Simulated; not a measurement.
# Se6Ga4, r2SCAN: a self-consistent calculation at fixed positions

Program: an electronic-structure code (development build), plane waves with its own PAW datasets. The cell matches entry 2020137 of the Crystallography Open Database, at 1.004 times its volume per atom.

## Input

Lengths are in Å, energies in eV and positions fractional. Keys for the starting density, mixing and convergence are left out.

```yaml
crystal:
  lattice:
    - [-3.33482081, 0.0, 5.83343279]
    - [2.07430861, -6.33887346, 0.0]
    - [3.33482081, 0.0, 5.83343279]
  atoms:
    - { symbol: Se, position: [0.8983, 0.8927, 0.6161] }
    - { symbol: Se, position: [0.3839, 0.3927, 0.1017] }
    - { symbol: Se, position: [0.586, 0.8884, 0.2504] }
    - { symbol: Se, position: [0.7496, 0.3884, 0.414] }
    - { symbol: Ga, position: [0.2733, 0.0033, 0.2131] }
    - { symbol: Ga, position: [0.7869, 0.5033, 0.7267] }
    - { symbol: Ga, position: [0.5798, 0.0, 0.5798] }
    - { symbol: Ga, position: [0.4202, 0.5, 0.4202] }
    - { symbol: Se, position: [0.2105, 0.8632, 0.9481] }
    - { symbol: Se, position: [0.0519, 0.3632, 0.7895] }
kpoints:
  mp_grid: { grid: [3, 3, 3], shift: [0.5, 0.5, 0.5] }
magnetization:
  spin_polarized: false
scf:
  occupations: { method: fermi_dirac }
  lower_state_search: "off"
hamiltonian:
  pseudopotentials: { kind: paw }
  xc: r2scan
basis:
  ecutwfc: 500
```

## Result

- Free energy: -48036.8394 eV per cell, -4803.6839 eV per atom (its zero depends on the PAW datasets)
- Energy extrapolated to zero smearing: -48036.8394 eV per cell
- Valence electrons: 148
- k-points at the start of the run: 10
- Spin: not polarised

Electrons near each atom are the smooth valence density's integral over a sphere (radii in Å: Se 1.40, Ga 1.40). The spheres may overlap, only waves up to 11 Å⁻¹ are summed, and the values aren't ionic charges.

| Atom | Electrons |
|---|---|
| Se 1 | 15.11 |
| Se 2 | 15.11 |
| Se 3 | 15.10 |
| Se 4 | 15.10 |
| Ga 5 | 12.14 |
| Ga 6 | 12.14 |
| Ga 7 | 12.12 |
| Ga 8 | 12.12 |
| Se 9 | 15.08 |
| Se 10 | 15.08 |

Long-wave Fourier components of the smooth valence density, as its integral over the cell times exp(-iG·r), in electrons:

| h k l | d, Å | Re | Im |
|---|---|---|---|
| 1 0 1 | 5.833 | -8.57 | 0.00 |
| 0 0 1 | 5.570 | -13.3 | -1.84 |
| 1 0 0 | 5.570 | -13.3 | 1.84 |
| 0 1 1 | 4.901 | 2.63 | -6.80 |
| 1 -1 0 | 4.901 | -2.63 | -6.80 |
| 1 1 1 | 4.292 | 0.77 | -14.9 |
| 1 -1 1 | 4.292 | -0.77 | -14.9 |
| 1 1 0 | 3.711 | -2.72 | -8.98 |
| 0 1 -1 | 3.711 | 2.72 | 8.98 |
| 2 0 1 | 3.315 | -4.76 | 2.22 |
| 1 0 2 | 3.315 | -4.76 | -2.22 |
| 1 0 -1 | 3.169 | 18.0 | -71.1 |
| 0 2 0 | 3.169 | 42.7 | 65.9 |
| 2 -1 1 | 3.156 | -63.7 | 43.1 |

This state isn't known to be the ground state.
